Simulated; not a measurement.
# NiB11N12, LDA +U: a self-consistent calculation at fixed positions

Program: an electronic-structure code (development build), plane waves with its own PAW datasets. The cell is a crystal's, with a point defect. It was generated, and needn't be a real material.

## Input

Lengths are in Å, energies in eV and positions fractional. Keys for the starting density, mixing and convergence are left out.

```yaml
crystal:
  lattice:
    - [0.0, 3.66805098, 3.66805098]
    - [3.66805098, 0.0, 3.66805098]
    - [5.50207647, 5.50207647, 0.0]
  atoms:
    - { symbol: Ni, position: [0.0, 0.0, 0.0], spin: 2.0 }
    - { symbol: B, position: [0.0, 0.0, 0.333333333] }
    - { symbol: B, position: [0.0, 0.0, 0.666666667] }
    - { symbol: B, position: [0.0, 0.5, 0.0] }
    - { symbol: B, position: [0.0, 0.5, 0.333333333] }
    - { symbol: B, position: [0.0, 0.5, 0.666666667] }
    - { symbol: B, position: [0.5, 0.0, 0.0] }
    - { symbol: B, position: [0.5, 0.0, 0.333333333] }
    - { symbol: B, position: [0.5, 0.0, 0.666666667] }
    - { symbol: B, position: [0.5, 0.5, 0.0] }
    - { symbol: B, position: [0.5, 0.5, 0.333333333] }
    - { symbol: B, position: [0.5, 0.5, 0.666666667] }
    - { symbol: "N", position: [0.132664653, 0.132664653, 0.088443102] }
    - { symbol: "N", position: [0.125, 0.125, 0.416666667] }
    - { symbol: "N", position: [0.132664653, 0.132664653, 0.734670694] }
    - { symbol: "N", position: [0.132664653, 0.602006041, 0.088443102] }
    - { symbol: "N", position: [0.125, 0.625, 0.416666667] }
    - { symbol: "N", position: [0.125, 0.625, 0.75] }
    - { symbol: "N", position: [0.602006041, 0.132664653, 0.088443102] }
    - { symbol: "N", position: [0.625, 0.125, 0.416666667] }
    - { symbol: "N", position: [0.625, 0.125, 0.75] }
    - { symbol: "N", position: [0.625, 0.625, 0.083333333] }
    - { symbol: "N", position: [0.625, 0.625, 0.416666667] }
    - { symbol: "N", position: [0.625, 0.625, 0.75] }
kpoints:
  mp_grid: { grid: [4, 4, 3], shift: [0.5, 0.5, 0.0] }
magnetization:
  spin_polarized: true
scf:
  occupations: { method: fermi_dirac, width: 0.0435 }
hamiltonian:
  pseudopotentials: { kind: paw }
  xc: lda
  hubbard:
    projectors: all-electron-ortho-atomic
    sites: [{ species: Ni, l: d, u_eff: 5.05 }]
basis:
  ecutwfc: 420
total_charge: -1
```

## Result

- Free energy: -11917.1058 eV per cell, -496.5461 eV per atom (its zero depends on the PAW datasets)
- Energy extrapolated to zero smearing: -11917.1058 eV per cell
- Valence electrons: 112
- k-points at the start of the run: 16
- Spin: collinear
- Total spin moment of the cell: about 2.0 μB

Electrons near each atom are the smooth valence density's integral over a sphere (radii in Å: Ni 1.38, B 1.15, N 1.02). The spheres may overlap, only waves up to 11 Å⁻¹ are summed, and the values aren't ionic charges. The spin moments are the program's own, from other spheres that don't overlap.

| Atom | Electrons | Spin moment, μB |
|---|---|---|
| Ni 1 | 20.74 | 1.08 |
| B 2 | 4.19 | 0.00 |
| B 3 | 4.19 | 0.00 |
| B 4 | 4.25 | 0.00 |
| B 5 | 4.18 | 0.00 |
| B 6 | 4.19 | 0.00 |
| B 7 | 4.25 | 0.00 |
| B 8 | 4.18 | 0.00 |
| B 9 | 4.19 | 0.00 |
| B 10 | 4.23 | 0.00 |
| B 11 | 4.10 | 0.00 |
| B 12 | 4.11 | 0.00 |
| N 13 | 5.59 | 0.12 |
| N 14 | 5.43 | 0.02 |
| N 15 | 5.61 | 0.04 |
| N 16 | 5.60 | 0.10 |
| N 17 | 5.42 | 0.01 |
| N 18 | 5.41 | 0.00 |
| N 19 | 5.60 | 0.10 |
| N 20 | 5.42 | 0.01 |
| N 21 | 5.41 | 0.00 |
| N 22 | 5.41 | 0.01 |
| N 23 | 5.41 | 0.00 |
| N 24 | 5.42 | 0.00 |

Eigenvalues of the Hubbard occupation matrices (spin up; spin down):

- Ni 1 3d: 0.95 0.96 0.96 0.98 0.99; 0.39 0.39 0.92 0.98 0.98

Long-wave Fourier components of the smooth valence density, as its integral over the cell times exp(-iG·r), in electrons:

| h k l | d, Å | Re | Im |
|---|---|---|---|
| 0 0 1 | 6.353 | 13.7 | -0.47 |
| 1 1 1 | 4.492 | 12.8 | 0.63 |
| 0 1 0 | 4.236 | 12.8 | -1.01 |
| 0 1 1 | 4.236 | 12.3 | -0.18 |
| 1 0 0 | 4.236 | 12.8 | -1.01 |
| 1 0 1 | 4.236 | 12.3 | -0.18 |
| 1 1 0 | 3.668 | 11.6 | 0.00 |
| 1 1 2 | 3.668 | 12.4 | 0.85 |
| 0 0 2 | 3.177 | 12.1 | -1.21 |
| 0 1 2 | 3.082 | 11.0 | -0.12 |
| 0 1 -1 | 3.082 | 11.9 | -0.34 |
| 1 0 2 | 3.082 | 11.0 | -0.12 |
| 1 0 -1 | 3.082 | 11.9 | -0.34 |
| 1 1 3 | 2.594 | 11.7 | -0.05 |

This state isn't known to be the ground state.
